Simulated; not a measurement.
# Ru2Ce2Si2, LDA +U: a self-consistent calculation at fixed positions

Program: an electronic-structure code (development build), plane waves with its own PAW datasets. The cell is disordered. It was generated, and needn't be a real material.

## Input

Lengths are in Å, energies in eV and positions fractional. Keys for the starting density, mixing and convergence are left out.

```yaml
crystal:
  lattice:
    - [4.961574, -0.646659, 0.850775]
    - [-0.18955, 5.069714, -0.941981]
    - [0.369563, 0.436341, 5.04336]
  atoms:
    - { symbol: Ru, position: [0.921874, 0.80978, 0.327742] }
    - { symbol: Ru, position: [0.468495, 0.813214, 0.185699] }
    - { symbol: Ce, position: [0.231517, 0.928359, 0.754829] }
    - { symbol: Ce, position: [0.846886, 0.344126, 0.63796] }
    - { symbol: Si, position: [0.244584, 0.4445, 0.946491] }
    - { symbol: Si, position: [0.852473, 0.177662, 0.116973] }
kpoints:
  mp_grid: { grid: [4, 4, 4], shift: [0.0, 0.5, 0.5] }
magnetization:
  spin_polarized: false
scf:
  occupations: { method: fermi_dirac, width: 0.0203 }
hamiltonian:
  pseudopotentials: { kind: paw }
  xc: lda
  hubbard:
    projectors: atomic
    sites:
      - { species: Ce, l: f, u_eff: 6.13 }
      - { species: Ru, l: d, u_eff: 0.73 }
basis:
  ecutwfc: 420
```

## Result

- Free energy: -25520.6058 eV per cell, -4253.4343 eV per atom (its zero depends on the PAW datasets)
- Energy extrapolated to zero smearing: -25520.5991 eV per cell
- Valence electrons: 64
- k-points at the start of the run: 32
- Spin: not polarised

Electrons near each atom are the smooth valence density's integral over a sphere (radii in Å: Ru 1.40, Ce 1.40, Si 1.40). The spheres may overlap, only waves up to 11 Å⁻¹ are summed, and the values aren't ionic charges.

| Atom | Electrons |
|---|---|
| Ru 1 | 15.24 |
| Ru 2 | 15.25 |
| Ce 3 | 9.53 |
| Ce 4 | 9.51 |
| Si 5 | 3.73 |
| Si 6 | 3.92 |

Eigenvalues of the Hubbard occupation matrices (for one spin):

- Ru 1 4d: 0.77 0.82 0.83 0.84 0.86
- Ru 2 4d: 0.78 0.79 0.82 0.84 0.88
- Ce 3 4f: 0.01 0.01 0.02 0.02 0.03 0.04 0.31
- Ce 4 4f: 0.01 0.01 0.01 0.01 0.02 0.02 0.36

Long-wave Fourier components of the smooth valence density, as its integral over the cell times exp(-iG·r), in electrons:

| h k l | d, Å | Re | Im |
|---|---|---|---|
| 0 1 0 | 5.056 | 11.6 | 18.1 |
| 0 0 1 | 4.935 | -1.66 | -10.3 |
| 1 0 0 | 4.867 | 5.87 | 1.67 |
| 1 0 1 | 3.905 | -4.06 | -3.52 |
| 1 -1 0 | 3.859 | -6.42 | -0.33 |
| 0 1 -1 | 3.640 | -18.0 | 6.62 |
| 0 1 1 | 3.432 | 19.5 | -4.95 |
| 1 -1 1 | 3.414 | 4.66 | 1.79 |
| 1 1 0 | 3.236 | 2.25 | -7.93 |
| 1 0 -1 | 3.147 | -14.5 | -9.76 |
| 1 1 1 | 2.845 | 4.84 | 0.20 |
| 1 -1 -1 | 2.767 | -8.12 | 12.1 |
| 1 1 -1 | 2.586 | -5.46 | -9.19 |
| 0 2 0 | 2.528 | -10.7 | 16.5 |

This state isn't known to be the ground state.
